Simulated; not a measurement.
# Ba2Sb2Li2, a composed functional: a self-consistent calculation at fixed positions

Program: an electronic-structure code (development build), plane waves with its own PAW datasets. The cell is strained, with displaced atoms. It was generated, and needn't be a real material.

## Input

Lengths are in Å, energies in eV and positions fractional. Keys for the starting density, mixing and convergence are left out.

```yaml
crystal:
  lattice:
    - [4.874227, 0.01164, 0.037248]
    - [-2.427033, 4.245835, -0.009895]
    - [0.068546, 0.018548, 8.858076]
  atoms:
    - { symbol: Ba, position: [0.004894, 0.993704, 0.013829] }
    - { symbol: Ba, position: [0.003559, 0.004077, 0.477366] }
    - { symbol: Sb, position: [0.659176, 0.290612, 0.242471] }
    - { symbol: Sb, position: [0.353628, 0.690564, 0.756128] }
    - { symbol: Li, position: [0.331586, 0.66928, 0.263628] }
    - { symbol: Li, position: [0.693026, 0.353371, 0.748678] }
kpoints:
  mp_grid: { grid: [3, 3, 1], shift: [0, 0, 0] }
magnetization:
  spin_polarized: false
scf:
  occupations: { method: cold, width: 0.1673 }
hamiltonian:
  pseudopotentials: { kind: paw }
  xc:
    exchange: hjs_pbesol
    correlation: pbesol
    exx: { coeff: 0.288, omega: 0.151 }
basis:
  ecutwfc: 420
```

## Result

The hybrid ran on the mesh above. Its free energy and density were then corrected to a 4×4×2 mesh, by adding the change that a PBEsol run showed between the two meshes.

- Free energy: -25077.4241 eV per cell, -4179.5707 eV per atom (its zero depends on the PAW datasets)
- Valence electrons: 56
- k-points at the start of the run: 5
- Spin: not polarised

Electrons near each atom are the smooth valence density's integral over a sphere (radii in Å: Ba 1.40, Sb 1.40, Li 1.40). The spheres may overlap, only waves up to 11 Å⁻¹ are summed, and the values aren't ionic charges.

| Atom | Electrons |
|---|---|
| Ba 1 | 7.36 |
| Ba 2 | 7.35 |
| Sb 3 | 13.28 |
| Sb 4 | 13.18 |
| Li 5 | 2.68 |
| Li 6 | 2.63 |

Long-wave Fourier components of the smooth valence density, as the integral over the cell of the density times exp(-iG·r), in electrons:

| h k l | d, Å | Re | Im |
|---|---|---|---|
| 0 0 1 | 8.857 | 1.02 | -1.88 |
| 0 0 2 | 4.429 | -16.5 | 0.75 |
| 0 1 0 | 4.252 | 1.64 | -0.20 |
| 1 0 0 | 4.237 | -3.90 | 0.39 |
| 1 -1 0 | 4.220 | -4.97 | 0.99 |
| 1 0 1 | 3.845 | 13.5 | -1.34 |
| 0 1 1 | 3.839 | -17.1 | -2.52 |
| 0 1 -1 | 3.827 | 16.8 | 2.65 |
| 1 -1 1 | 3.826 | -14.0 | 0.06 |
| 1 0 -1 | 3.800 | -14.1 | 1.70 |
| 1 -1 -1 | 3.793 | 13.0 | -1.08 |
| 1 0 2 | 3.085 | 20.5 | -0.49 |
| 0 1 2 | 3.073 | 12.8 | 0.52 |
| 1 -1 2 | 3.072 | 18.2 | -0.85 |

This state isn't known to be the ground state.
